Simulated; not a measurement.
# P5CdSr2, a composed functional: a self-consistent calculation at fixed positions

Program: an electronic-structure code (development build), plane waves with its own PAW datasets. The cell is a crystal's, with a point defect. It was generated, and needn't be a real material.

## Input

Lengths are in Å, energies in eV and positions fractional. Keys for the starting density, mixing and convergence are left out.

```yaml
crystal:
  lattice:
    - [4.627956, 3.61999, 0.044495]
    - [4.635341, -3.629312, 0.041784]
    - [2.231197, -0.004236, -5.166921]
  atoms:
    - { symbol: P, position: [0.017354, 0.014635, 0.690369] }
    - { symbol: Cd, position: [0.989864, 0.998412, 0.301148] }
    - { symbol: Sr, position: [0.336252, 0.340112, 0.851072] }
    - { symbol: Sr, position: [0.661891, 0.662817, 0.149027] }
    - { symbol: P, position: [0.401573, 0.885032, 0.684037] }
    - { symbol: P, position: [0.114423, 0.606188, 0.320189] }
    - { symbol: P, position: [0.605695, 0.114802, 0.319156] }
    - { symbol: P, position: [0.882959, 0.400167, 0.668899] }
kpoints:
  mp_grid: { grid: [2, 2, 2], shift: [0, 0, 0] }
magnetization:
  spin_polarized: false
scf:
  occupations: { method: fermi_dirac }
hamiltonian:
  pseudopotentials: { kind: paw }
  xc:
    exchange: pbe
    correlation: pbe
    exx: { coeff: 0.361, omega: 0.278 }
basis:
  ecutwfc: 420
```

## Result

The hybrid ran on the mesh above. Its free energy and density were then corrected to a 3×3×4 mesh, by adding the change that a PBE run showed between the two meshes.

- Free energy: -19139.4390 eV per cell, -2392.4299 eV per atom (its zero depends on the PAW datasets)
- Valence electrons: 65
- k-points at the start of the run: 8
- Spin: not polarised

Electrons near each atom are the smooth valence density's integral over a sphere (radii in Å: P 1.39, Cd 1.40, Sr 1.40). The spheres may overlap, only waves up to 11 Å⁻¹ are summed, and the values aren't ionic charges.

| Atom | Electrons |
|---|---|
| P 1 | 4.90 |
| Cd 2 | 19.40 |
| Sr 3 | 8.05 |
| Sr 4 | 8.05 |
| P 5 | 4.68 |
| P 6 | 4.79 |
| P 7 | 4.82 |
| P 8 | 4.71 |

Long-wave Fourier components of the smooth valence density, as its integral over the cell times exp(-iG·r), in electrons:

| h k l | d, Å | Re | Im |
|---|---|---|---|
| 0 1 0 | 5.530 | 12.8 | 0.06 |
| 1 0 0 | 5.522 | 12.8 | 0.88 |
| 0 0 1 | 5.188 | -4.32 | -13.2 |
| 0 1 1 | 4.373 | -1.08 | -12.3 |
| 1 0 1 | 4.365 | -0.37 | -13.1 |
| 1 1 0 | 4.269 | 10.8 | 0.83 |
| 1 1 1 | 4.189 | -5.37 | -12.6 |
| 1 -1 0 | 3.625 | 18.6 | 0.90 |
| 0 1 -1 | 3.382 | -15.6 | 11.9 |
| 1 0 -1 | 3.382 | -16.8 | 11.4 |
| 1 -1 -1 | 2.972 | 2.84 | 10.8 |
| 1 -1 1 | 2.970 | 4.10 | -11.0 |
| 1 2 1 | 2.807 | 2.37 | -11.1 |
| 1 1 -1 | 2.805 | -7.25 | 10.7 |

This state isn't known to be the ground state.
